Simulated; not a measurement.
# O8La4AuEu, PBE: a self-consistent calculation at fixed positions

Program: an electronic-structure code (development build), plane waves with its own PAW datasets. The cell is a known structure type with other elements put in, at an estimated volume. It was generated, and needn't be a real material.

## Input

Lengths are in Å, energies in eV and positions fractional. Keys for the starting density, mixing and convergence are left out.

```yaml
crystal:
  lattice:
    - [-5.91248, 0.0, 0.0]
    - [0.0, -5.906227, 0.0]
    - [0.0, 2.953113, 6.389084]
  atoms:
    - { symbol: O, position: [0.747, 0.7532, 0.0] }
    - { symbol: O, position: [0.253, 0.2468, 0.0] }
    - { symbol: O, position: [0.747, 0.2468, 0.0] }
    - { symbol: O, position: [0.253, 0.7532, 0.0] }
    - { symbol: La, position: [0.0, 0.14907, 0.29814] }
    - { symbol: La, position: [0.0, 0.85093, 0.70186] }
    - { symbol: La, position: [0.5, 0.35036, 0.70072] }
    - { symbol: La, position: [0.5, 0.64964, 0.29928] }
    - { symbol: Au, position: [0.5, 0.0, 0.0] }
    - { symbol: O, position: [0.7508, 0.0, 0.5] }
    - { symbol: O, position: [0.2492, 0.5, 0.5] }
    - { symbol: O, position: [0.2492, 0.0, 0.5] }
    - { symbol: O, position: [0.7508, 0.5, 0.5] }
    - { symbol: Eu, position: [0.0, 0.5, 0.0] }
kpoints:
  mp_grid: { grid: [3, 4, 3], shift: [0.5, 0.0, 0.5] }
magnetization:
  spin_polarized: false
scf:
  occupations: { method: fermi_dirac }
  lower_state_search: "off"
hamiltonian:
  pseudopotentials: { kind: paw }
  xc: pbe
basis:
  ecutwfc: 420
```

## Result

- Free energy: -51467.0155 eV per cell, -3676.2154 eV per atom (its zero depends on the PAW datasets)
- Energy extrapolated to zero smearing: -51466.5970 eV per cell
- Valence electrons: 128
- k-points at the start of the run: 14
- Spin: not polarised

Electrons near each atom are the smooth valence density's integral over a sphere (radii in Å: O 0.95, La 1.40, Au 1.40, Eu 1.40). The spheres may overlap, only waves up to 11 Å⁻¹ are summed, and the values aren't ionic charges.

| Atom | Electrons |
|---|---|
| O 1 | 5.69 |
| O 2 | 5.69 |
| O 3 | 5.69 |
| O 4 | 5.69 |
| La 5 | 8.21 |
| La 6 | 8.21 |
| La 7 | 8.21 |
| La 8 | 8.21 |
| Au 9 | 18.18 |
| O 10 | 5.65 |
| O 11 | 5.65 |
| O 12 | 5.65 |
| O 13 | 5.65 |
| Eu 14 | 15.37 |

Long-wave Fourier components of the smooth valence density, as its integral over the cell times exp(-iG·r), in electrons:

| h k l | d, Å | Re | Im |
|---|---|---|---|
| 0 0 1 | 6.389 | 21.0 | 0.00 |
| 1 0 0 | 5.912 | -2.61 | 0.00 |
| 0 1 0 | 5.361 | 2.80 | 0.00 |
| 0 1 -1 | 5.361 | 2.80 | 0.00 |
| 1 0 1 | 4.340 | -2.66 | 0.00 |
| 1 0 -1 | 4.340 | -2.66 | 0.00 |
| 1 1 0 | 3.972 | -12.1 | 0.00 |
| 1 1 -1 | 3.972 | -12.1 | 0.00 |
| 1 -1 0 | 3.972 | -12.1 | 0.00 |
| 1 -1 1 | 3.972 | -12.1 | 0.00 |
| 0 1 1 | 3.455 | 2.42 | 0.00 |
| 0 1 -2 | 3.455 | 2.41 | 0.00 |
| 0 0 2 | 3.195 | 45.7 | 0.00 |
| 1 1 1 | 2.983 | -36.5 | 0.00 |

This state isn't known to be the ground state.
